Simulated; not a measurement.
# C2H6, LDA: a self-consistent calculation at fixed positions

Program: an electronic-structure code (development build), plane waves with its own PAW datasets. The system is an isolated atom, molecule or cluster in a periodic box.

## Input

Lengths are in Å, energies in eV and positions fractional. Keys for the starting density, mixing and convergence are left out.

```yaml
crystal:
  lattice:
    - [10.906711, 0.0, 0.0]
    - [0.0, 10.62617, 0.0]
    - [0.0, 0.0, 11.412104]
  atoms:
    - { symbol: C, position: [0.514092513, 0.490465794, 0.571051308] }
    - { symbol: C, position: [0.459117902, 0.507567494, 0.45303801] }
    - { symbol: H, position: [0.509800636, 0.404818344, 0.597048379] }
    - { symbol: H, position: [0.605594362, 0.503830923, 0.559615149] }
    - { symbol: H, position: [0.464987422, 0.554360465, 0.623060868] }
    - { symbol: H, position: [0.394405638, 0.425267731, 0.424838493] }
    - { symbol: H, position: [0.401397952, 0.595181656, 0.445276554] }
    - { symbol: H, position: [0.525651435, 0.518866976, 0.376939132] }
kpoints:
  mp_grid: { grid: [1, 1, 1], shift: [0.0, 0.0, 0.0] }
magnetization:
  spin_polarized: false
scf:
  occupations: { method: gaussian, width: 0.0227 }
  lower_state_search: "off"
hamiltonian:
  pseudopotentials: { kind: paw }
  xc: lda
basis:
  ecutwfc: 420
```

## Result

- Free energy: -579.6676 eV per cell, -72.4584 eV per atom (its zero depends on the PAW datasets)
- Energy extrapolated to zero smearing: -579.6676 eV per cell
- Valence electrons: 14
- k-points at the start of the run: 1
- Spin: not polarised

Electrons near each atom are the smooth valence density's integral over a sphere (radii in Å: C 1.06, H 0.66). The spheres may overlap, only waves up to 11 Å⁻¹ are summed, and the values aren't ionic charges.

| Atom | Electrons |
|---|---|
| C 1 | 4.96 |
| C 2 | 4.52 |
| H 3 | 1.05 |
| H 4 | 0.96 |
| H 5 | 0.91 |
| H 6 | 0.78 |
| H 7 | 0.82 |
| H 8 | 0.81 |

Long-wave Fourier components of the smooth valence density, as its integral over the cell times exp(-iG·r), in electrons:

| h k l | d, Å | Re | Im |
|---|---|---|---|
| 0 0 1 | 11.412 | -12.0 | 0.68 |
| 1 0 0 | 10.907 | -12.7 | -1.19 |
| 0 1 0 | 10.626 | -13.0 | -0.02 |
| 1 0 1 | 7.885 | 10.0 | 0.33 |
| 1 0 -1 | 7.885 | 11.8 | 1.84 |
| 0 1 1 | 7.777 | 11.4 | -0.62 |
| 0 1 -1 | 7.777 | 10.9 | 0.66 |
| 1 1 0 | 7.611 | 12.0 | 1.05 |
| 1 -1 0 | 7.611 | 11.7 | 0.96 |
| 1 1 1 | 6.332 | -9.77 | -0.20 |
| 1 1 -1 | 6.332 | -10.8 | -1.72 |
| 1 -1 1 | 6.332 | -8.91 | -0.25 |
| 1 -1 -1 | 6.332 | -11.1 | -1.50 |
| 0 0 2 | 5.706 | 7.22 | -0.92 |

This state isn't known to be the ground state.
